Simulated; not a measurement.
# K2Al4O8, r2SCAN: a self-consistent calculation at fixed positions

Program: an electronic-structure code (development build), plane waves with its own PAW datasets. The cell is a known structure type with other elements put in, at an estimated volume. It was generated, and needn't be a real material.

## Input

Lengths are in Å, energies in eV and positions fractional. Keys for the starting density, mixing and convergence are left out.

```yaml
crystal:
  lattice:
    - [5.248736, 0.0, 0.0]
    - [-2.624368, 4.545542, 0.0]
    - [0.0, 0.0, 8.818559]
  atoms:
    - { symbol: K, position: [0.0, 0.0, 0.25] }
    - { symbol: K, position: [0.0, 0.0, 0.75] }
    - { symbol: Al, position: [0.33333, 0.66667, 0.046] }
    - { symbol: Al, position: [0.66667, 0.33333, 0.546] }
    - { symbol: Al, position: [0.33333, 0.66667, 0.454] }
    - { symbol: Al, position: [0.66667, 0.33333, 0.954] }
    - { symbol: O, position: [0.33333, 0.66667, 0.25] }
    - { symbol: O, position: [0.66667, 0.33333, 0.75] }
    - { symbol: O, position: [0.647, 0.0, 0.0] }
    - { symbol: O, position: [0.647, 0.647, 0.5] }
    - { symbol: O, position: [0.0, 0.647, 0.0] }
    - { symbol: O, position: [0.353, 0.0, 0.5] }
    - { symbol: O, position: [0.353, 0.353, 0.0] }
    - { symbol: O, position: [0.0, 0.353, 0.5] }
kpoints:
  mp_grid: { grid: [4, 4, 2], shift: [0.0, 0.0, 0.5] }
magnetization:
  spin_polarized: false
scf:
  occupations: { method: gaussian, width: 0.0308 }
  lower_state_search: "off"
hamiltonian:
  pseudopotentials: { kind: paw }
  xc: r2scan
basis:
  ecutwfc: 500
```

## Result

- Free energy: -9810.4355 eV per cell, -700.7454 eV per atom (its zero depends on the PAW datasets)
- Energy extrapolated to zero smearing: -9810.4354 eV per cell
- Valence electrons: 78
- k-points at the start of the run: 4
- Spin: not polarised

Electrons near each atom are the smooth valence density's integral over a sphere (radii in Å: K 1.40, Al 1.40, O 0.95). The spheres may overlap, only waves up to 11 Å⁻¹ are summed, and the values aren't ionic charges.

| Atom | Electrons |
|---|---|
| K 1 | 7.84 |
| K 2 | 7.84 |
| Al 3 | 4.42 |
| Al 4 | 4.42 |
| Al 5 | 4.42 |
| Al 6 | 4.42 |
| O 7 | 5.71 |
| O 8 | 5.71 |
| O 9 | 5.80 |
| O 10 | 5.80 |
| O 11 | 5.80 |
| O 12 | 5.80 |
| O 13 | 5.80 |
| O 14 | 5.80 |

Long-wave Fourier components of the smooth valence density, as its integral over the cell times exp(-iG·r), in electrons:

| h k l | d, Å | Re | Im |
|---|---|---|---|
| 0 1 0 | 4.545 | 3.28 | 0.00 |
| 1 0 0 | 4.545 | 3.28 | 0.00 |
| 1 -1 0 | 4.545 | 3.28 | 0.00 |
| 0 0 2 | 4.409 | 12.8 | 0.00 |
| 0 1 1 | 4.040 | 10.2 | 0.00 |
| 0 1 -1 | 4.040 | -10.2 | 0.00 |
| 1 0 1 | 4.040 | -10.2 | 0.00 |
| 1 0 -1 | 4.040 | 10.2 | 0.00 |
| 1 -1 1 | 4.040 | 10.2 | 0.00 |
| 1 -1 -1 | 4.040 | -10.2 | 0.00 |
| 0 1 2 | 3.165 | -8.70 | 0.00 |
| 0 1 -2 | 3.165 | -8.70 | 0.00 |
| 1 0 2 | 3.165 | -8.70 | 0.00 |
| 1 0 -2 | 3.165 | -8.70 | 0.00 |

This state isn't known to be the ground state.
